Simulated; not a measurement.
# Mg2S2, PBE: a self-consistent calculation at fixed positions

Program: an electronic-structure code (development build), plane waves with its own PAW datasets. The cell is strained, with displaced atoms. It was generated, and needn't be a real material.

## Input

Lengths are in Å, energies in eV and positions fractional. Keys for the starting density, mixing and convergence are left out.

```yaml
crystal:
  lattice:
    - [-2.522694, 0.006055, 2.520585]
    - [2.539483, -0.013786, 2.537373]
    - [-0.019841, 5.057473, -0.007732]
  atoms:
    - { symbol: Mg, position: [0.964596, 0.979882, 0.951829] }
    - { symbol: Mg, position: [0.548762, 0.515881, 0.455012] }
    - { symbol: S, position: [0.96036, 0.998622, 0.492277] }
    - { symbol: S, position: [0.538133, 0.515968, 0.987853] }
kpoints:
  mp_grid: { grid: [5, 5, 4], shift: [0.0, 0.5, 0.5] }
magnetization:
  spin_polarized: false
scf:
  occupations: { method: fermi_dirac, width: 0.0325 }
  lower_state_search: "off"
hamiltonian:
  pseudopotentials: { kind: paw }
  xc: pbe
basis:
  ecutwfc: 420
```

## Result

- Free energy: -5656.6379 eV per cell, -1414.1595 eV per atom (its zero depends on the PAW datasets)
- Energy extrapolated to zero smearing: -5656.6379 eV per cell
- Valence electrons: 32
- k-points at the start of the run: 50
- Spin: not polarised

Electrons near each atom are the smooth valence density's integral over a sphere (radii in Å: Mg 1.40, S 1.32). The spheres may overlap, only waves up to 11 Å⁻¹ are summed, and the values aren't ionic charges.

| Atom | Electrons |
|---|---|
| Mg 1 | 9.31 |
| Mg 2 | 9.30 |
| S 3 | 5.60 |
| S 4 | 5.59 |

Long-wave Fourier components of the smooth valence density, as its integral over the cell times exp(-iG·r), in electrons:

| h k l | d, Å | Re | Im |
|---|---|---|---|
| 0 0 1 | 5.057 | -0.06 | 0.29 |
| 0 1 0 | 3.590 | 0.00 | 2.14 |
| 1 0 0 | 3.566 | 0.16 | 5.76 |
| 0 1 -1 | 2.938 | 8.17 | -3.32 |
| 1 0 1 | 2.919 | 7.99 | 3.04 |
| 0 1 1 | 2.917 | 8.03 | 4.16 |
| 1 0 -1 | 2.910 | 7.77 | -4.21 |
| 1 -1 0 | 2.531 | 16.6 | -0.53 |
| 1 1 0 | 2.529 | 15.7 | -0.49 |
| 0 0 2 | 2.529 | 14.6 | 7.70 |
| 1 -1 1 | 2.271 | -0.42 | 1.47 |
| 1 1 -1 | 2.265 | 1.33 | 3.38 |
| 1 1 1 | 2.259 | -1.22 | 3.76 |
| 1 -1 -1 | 2.256 | 0.60 | 1.09 |

This state isn't known to be the ground state.
